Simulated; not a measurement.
# Ag6As4, r2SCAN: a self-consistent calculation at fixed positions

Program: an electronic-structure code (development build), plane waves with its own PAW datasets. The cell is a slab in vacuum. It was generated, and needn't be a real material.

## Input

Lengths are in Å, energies in eV and positions fractional. Keys for the starting density, mixing and convergence are left out.

```yaml
crystal:
  lattice:
    - [6.46672, 0.0, 0.0]
    - [-0.31342, -6.359188, 0.0]
    - [0.0, 0.0, 22.16549182]
  atoms:
    - { symbol: Ag, position: [0.975597, 0.47934, 0.38347897] }
    - { symbol: Ag, position: [0.066629, 0.022096, 0.38739296] }
    - { symbol: Ag, position: [0.474583, 0.53065, 0.52219397] }
    - { symbol: Ag, position: [0.986648, 0.487404, 0.52509781] }
    - { symbol: Ag, position: [0.50741, 0.989035, 0.52875697] }
    - { symbol: Ag, position: [0.52919, 0.95763, 0.39319981] }
    - { symbol: As, position: [0.232473, 0.300866, 0.6039055] }
    - { symbol: As, position: [0.279013, 0.719531, 0.46032051] }
    - { symbol: As, position: [0.738826, 0.237982, 0.46208014] }
    - { symbol: As, position: [0.694476, 0.773433, 0.61652103] }
kpoints:
  mp_grid: { grid: [3, 3, 1], shift: [0.5, 0.0, 0.0] }
magnetization:
  spin_polarized: false
scf:
  occupations: { method: gaussian, width: 0.0114 }
  lower_state_search: "off"
hamiltonian:
  pseudopotentials: { kind: paw }
  xc: r2scan
efield:
  axis: 3
  dipole_correction: true
basis:
  ecutwfc: 500
```

## Result

- Free energy: -65071.8545 eV per cell, -6507.1855 eV per atom (its zero depends on the PAW datasets)
- Energy extrapolated to zero smearing: -65071.8531 eV per cell
- Valence electrons: 174
- k-points at the start of the run: 5
- Spin: not polarised

Electrons near each atom are the smooth valence density's integral over a sphere (radii in Å: Ag 1.40, As 1.40). The spheres may overlap, only waves up to 11 Å⁻¹ are summed, and the values aren't ionic charges.

| Atom | Electrons |
|---|---|
| Ag 1 | 17.86 |
| Ag 2 | 17.84 |
| Ag 3 | 18.13 |
| Ag 4 | 17.95 |
| Ag 5 | 17.99 |
| Ag 6 | 17.94 |
| As 7 | 13.59 |
| As 8 | 14.12 |
| As 9 | 13.89 |
| As 10 | 13.55 |

Long-wave Fourier components of the smooth valence density, as its integral over the cell times exp(-iG·r), in electrons:

| h k l | d, Å | Re | Im |
|---|---|---|---|
| 0 0 1 | 22.166 | -151 | -15.7 |
| 0 0 2 | 11.083 | 92.1 | 22.2 |
| 0 0 3 | 7.388 | -27.1 | -15.5 |
| 1 0 0 | 6.459 | -7.78 | -2.33 |
| 0 1 0 | 6.359 | -4.11 | 3.34 |
| 1 0 1 | 6.201 | 9.63 | -12.6 |
| 1 0 -1 | 6.201 | 12.2 | 17.5 |
| 0 1 1 | 6.113 | 5.11 | -15.3 |
| 0 1 -1 | 6.113 | 8.56 | 10.0 |
| 1 0 2 | 5.580 | -17.1 | 19.8 |
| 1 0 -2 | 5.580 | -19.2 | -24.6 |
| 0 0 4 | 5.541 | -16.4 | -1.22 |
| 0 1 2 | 5.516 | -11.8 | 21.7 |
| 0 1 -2 | 5.516 | -15.4 | -19.4 |

This state isn't known to be the ground state.
